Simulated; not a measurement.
# SRb, PBE: a self-consistent calculation at fixed positions

Program: an electronic-structure code (development build), plane waves with its own PAW datasets. The system is an isolated atom, molecule or cluster in a periodic box.

## Input

Lengths are in Å, energies in eV and positions fractional. Keys for the starting density, mixing and convergence are left out.

```yaml
crystal:
  lattice:
    - [7.657655, 0.0, 0.0]
    - [0.0, 12.397354, 0.0]
    - [0.0, 0.0, 7.90211]
  atoms:
    - { symbol: S, position: [0.115722, 0.656599, 0.313828] }
    - { symbol: Rb, position: [0.114795, 0.346637, 0.434327] }
kpoints:
  mp_grid: { grid: [1, 1, 1], shift: [0.0, 0.0, 0.0] }
magnetization:
  spin_polarized: false
scf:
  occupations: { method: fermi_dirac }
  lower_state_search: "off"
hamiltonian:
  pseudopotentials: { kind: paw }
  xc: pbe
basis:
  ecutwfc: 420
```

## Result

- Free energy: -4167.4392 eV per cell, -2083.7196 eV per atom (its zero depends on the PAW datasets)
- Energy extrapolated to zero smearing: -4167.3125 eV per cell
- Valence electrons: 15
- k-points at the start of the run: 1
- Spin: not polarised

Electrons near each atom are the smooth valence density's integral over a sphere (radii in Å: S 1.32, Rb 1.40). The spheres may overlap, only waves up to 11 Å⁻¹ are summed, and the values aren't ionic charges.

| Atom | Electrons |
|---|---|
| S 1 | 4.90 |
| Rb 2 | 7.41 |

Long-wave Fourier components of the smooth valence density, as its integral over the cell times exp(-iG·r), in electrons:

| h k l | d, Å | Re | Im |
|---|---|---|---|
| 0 1 0 | 12.397 | -8.10 | -1.29 |
| 0 0 1 | 7.902 | -9.07 | -8.30 |
| 1 0 0 | 7.658 | 9.82 | -8.68 |
| 0 1 1 | 6.664 | 6.70 | 8.06 |
| 0 1 -1 | 6.664 | 3.16 | -0.86 |
| 1 1 0 | 6.515 | -6.19 | 3.64 |
| 1 -1 0 | 6.515 | -4.41 | 5.73 |
| 0 2 0 | 6.199 | -4.30 | 1.67 |
| 1 0 1 | 5.499 | -10.8 | -0.08 |
| 1 0 -1 | 5.499 | -1.25 | 10.7 |
| 1 1 1 | 5.027 | 9.10 | 1.55 |
| 1 1 -1 | 5.027 | 1.84 | -2.34 |
| 1 -1 1 | 5.027 | 2.61 | -1.53 |
| 1 -1 -1 | 5.027 | -0.42 | -9.26 |

This state isn't known to be the ground state.
